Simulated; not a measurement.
# Cl2Zr, PBE with spin-orbit coupling: a self-consistent calculation at fixed positions

Program: an electronic-structure code (development build), plane waves with its own PAW datasets. The cell is strained, with displaced atoms. It was generated, and needn't be a real material.

## Input

Lengths are in Å, energies in eV and positions fractional. Keys for the starting density, mixing and convergence are left out.

```yaml
crystal:
  lattice:
    - [3.320593, -0.044838, -0.051665]
    - [-1.699127, 2.85753, 0.094308]
    - [-1.771927, 1.118486, 6.354199]
  atoms:
    - { symbol: Cl, position: [0.497946, 0.595852, 0.325774] }
    - { symbol: Zr, position: [0.004876, 0.991307, 0.970528] }
    - { symbol: Cl, position: [0.207541, 0.74934, 0.739384] }
kpoints:
  mp_grid: { grid: [6, 6, 3], shift: [0.5, 0.5, 0.5] }
magnetization:
  noncollinear: true
  spin_orbit: true
scf:
  occupations: { method: gaussian, width: 0.0285 }
hamiltonian:
  pseudopotentials: { kind: paw_fr }
  xc: pbe
basis:
  ecutwfc: 420
```

## Result

- Free energy: -6347.1579 eV per cell, -2115.7193 eV per atom (its zero depends on the PAW datasets)
- Energy extrapolated to zero smearing: -6347.1579 eV per cell
- Valence electrons: 26
- k-points at the start of the run: 54
- Spin: spinor wavefunctions, with every site's spin moment under 0.01 μB

Electrons near each atom are the smooth valence density's integral over a sphere (radii in Å: Cl 1.28, Zr 1.40). The spheres may overlap, only waves up to 11 Å⁻¹ are summed, and the values aren't ionic charges.

| Atom | Electrons |
|---|---|
| Cl 1 | 6.18 |
| Zr 2 | 10.25 |
| Cl 3 | 6.51 |

Long-wave Fourier components of the smooth valence density, as its integral over the cell times exp(-iG·r), in electrons:

| h k l | d, Å | Re | Im |
|---|---|---|---|
| 0 0 1 | 6.298 | 6.59 | 2.39 |
| 0 0 2 | 3.149 | 0.02 | 5.05 |
| 1 -1 -1 | 2.885 | 1.82 | 3.17 |
| 1 0 0 | 2.799 | 3.08 | -3.16 |
| 0 1 0 | 2.781 | 2.79 | 5.09 |
| 0 1 1 | 2.749 | 4.75 | 2.46 |
| 1 -1 0 | 2.731 | 4.71 | 0.49 |
| 1 0 -1 | 2.714 | 3.50 | -4.31 |
| 1 -1 -2 | 2.527 | 6.75 | -4.41 |
| 1 0 1 | 2.426 | 7.73 | 3.69 |
| 0 1 -1 | 2.380 | 6.23 | -3.00 |
| 0 1 2 | 2.320 | 4.13 | -2.67 |
| 1 0 -2 | 2.268 | 4.49 | 2.18 |
| 1 -1 1 | 2.244 | 4.83 | -3.53 |

This state isn't known to be the ground state.
